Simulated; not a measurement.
# Se4Tb2, a composed functional: a self-consistent calculation at fixed positions

Program: an electronic-structure code (development build), plane waves with its own PAW datasets. The cell is a known structure type with other elements put in, at an estimated volume. It was generated, and needn't be a real material.

## Input

Lengths are in Å, energies in eV and positions fractional. Keys for the starting density, mixing and convergence are left out.

```yaml
crystal:
  lattice:
    - [4.158001, 0.0, 0.0]
    - [0.0, 4.158001, 0.0]
    - [0.0, 0.0, 8.483339]
  atoms:
    - { symbol: Se, position: [0.0, 0.0, 0.0] }
    - { symbol: Se, position: [0.5, 0.5, 0.0] }
    - { symbol: Se, position: [0.5, 0.0, 0.63] }
    - { symbol: Se, position: [0.0, 0.5, 0.37] }
    - { symbol: Tb, position: [0.5, 0.0, 0.27], spin: 6.0 }
    - { symbol: Tb, position: [0.0, 0.5, 0.73], spin: -6.0 }
kpoints:
  mp_grid: { grid: [4, 4, 2], shift: [0.0, 0.0, 0.5] }
magnetization:
  spin_polarized: true
scf:
  occupations: { method: fermi_dirac }
hamiltonian:
  pseudopotentials: { kind: paw }
  xc: { exchange: { rpw86: 0.1, slater: 0.9 }, correlation: pbe }
basis:
  ecutwfc: 420
```

## Result

- Free energy: -40840.4603 eV per cell, -6806.7434 eV per atom (its zero depends on the PAW datasets)
- Energy extrapolated to zero smearing: -40840.1839 eV per cell
- Valence electrons: 102
- k-points at the start of the run: 6
- Spin: collinear
- Total spin moment of the cell: about 0.0 μB

Electrons near each atom are the smooth valence density's integral over a sphere (radii in Å: Se 1.40, Tb 1.40). The spheres may overlap, only waves up to 11 Å⁻¹ are summed, and the values aren't ionic charges. The spin moments are the program's own, from other spheres that don't overlap.

| Atom | Electrons | Spin moment, μB |
|---|---|---|
| Se 1 | 14.85 | 0.00 |
| Se 2 | 14.85 | 0.00 |
| Se 3 | 14.95 | -0.01 |
| Se 4 | 14.95 | 0.01 |
| Tb 5 | 16.65 | 5.85 |
| Tb 6 | 16.65 | -5.85 |

Long-wave Fourier components of the smooth valence density, as its integral over the cell times exp(-iG·r), in electrons:

| h k l | d, Å | Re | Im |
|---|---|---|---|
| 0 0 1 | 8.483 | 5.06 | 0.00 |
| 0 0 2 | 4.242 | -3.33 | 0.00 |
| 0 1 1 | 3.734 | 0.00 | -8.34 |
| 0 1 -1 | 3.734 | 0.00 | 8.34 |
| 1 0 1 | 3.734 | 0.00 | 8.34 |
| 1 0 -1 | 3.734 | 0.00 | -8.34 |
| 0 1 2 | 2.969 | 0.00 | -15.9 |
| 0 1 -2 | 2.969 | 0.00 | 15.9 |
| 1 0 2 | 2.969 | 0.00 | 15.9 |
| 1 0 -2 | 2.969 | 0.00 | -15.9 |
| 1 1 0 | 2.940 | -22.7 | 0.00 |
| 1 -1 0 | 2.940 | -22.7 | 0.00 |
| 0 0 3 | 2.828 | 44.7 | 0.00 |
| 1 1 1 | 2.778 | 37.4 | 0.00 |

This state isn't known to be the ground state. An open f shell has many self-consistent states, and a run often ends in a higher one.
